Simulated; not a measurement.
# Ta3N3, r2SCAN: a self-consistent calculation at fixed positions

Program: an electronic-structure code (development build), plane waves with its own PAW datasets. The cell matches entry 2106407 of the Crystallography Open Database, at 1.016 times its volume per atom.

## Input

Lengths are in Å, energies in eV and positions fractional. Keys for the starting density, mixing and convergence are left out.

```yaml
crystal:
  lattice:
    - [5.224323, 0.0, 0.0]
    - [-2.612161, 4.524398, 0.0]
    - [0.0, 0.0, 2.926867]
  atoms:
    - { symbol: Ta, position: [0.3333, 0.6667, 0.5] }
    - { symbol: Ta, position: [0.6667, 0.3333, 0.5] }
    - { symbol: Ta, position: [0.0, 0.0, 0.0] }
    - { symbol: "N", position: [0.3928, 0.0, 0.0] }
    - { symbol: "N", position: [0.6072, 0.6072, 0.0] }
    - { symbol: "N", position: [0.0, 0.3928, 0.0] }
kpoints:
  mp_grid: { grid: [4, 4, 6], shift: [0.0, 0.0, 0.5] }
magnetization:
  spin_polarized: false
scf:
  occupations: { method: fermi_dirac }
  lower_state_search: "off"
hamiltonian:
  pseudopotentials: { kind: paw }
  xc: r2scan
basis:
  ecutwfc: 500
```

## Result

- Free energy: -30995.5078 eV per cell, -5165.9180 eV per atom (its zero depends on the PAW datasets)
- Energy extrapolated to zero smearing: -30995.4864 eV per cell
- Valence electrons: 54
- k-points at the start of the run: 21
- Spin: not polarised

Electrons near each atom are the smooth valence density's integral over a sphere (radii in Å: Ta 1.40, N 1.02). The spheres may overlap, only waves up to 11 Å⁻¹ are summed, and the values aren't ionic charges.

| Atom | Electrons |
|---|---|
| Ta 1 | 11.58 |
| Ta 2 | 11.58 |
| Ta 3 | 11.54 |
| N 4 | 5.17 |
| N 5 | 5.17 |
| N 6 | 5.17 |

Long-wave Fourier components of the smooth valence density, as its integral over the cell times exp(-iG·r), in electrons:

| h k l | d, Å | Re | Im |
|---|---|---|---|
| 0 1 0 | 4.524 | -2.29 | 0.00 |
| 1 0 0 | 4.524 | -2.29 | 0.00 |
| 1 -1 0 | 4.524 | -2.31 | 0.00 |
| 0 0 1 | 2.927 | 3.53 | 0.00 |
| 1 1 0 | 2.612 | 12.4 | -6.71 |
| 1 -2 0 | 2.612 | 12.4 | -6.71 |
| 2 -1 0 | 2.612 | 12.4 | 6.71 |
| 0 1 1 | 2.458 | 8.29 | 0.00 |
| 0 1 -1 | 2.458 | 8.29 | 0.00 |
| 1 0 1 | 2.458 | 8.29 | 0.00 |
| 1 0 -1 | 2.458 | 8.29 | 0.00 |
| 1 -1 1 | 2.458 | 8.30 | 0.00 |
| 1 -1 -1 | 2.458 | 8.30 | 0.00 |
| 0 2 0 | 2.262 | 3.75 | 0.00 |

This state isn't known to be the ground state.
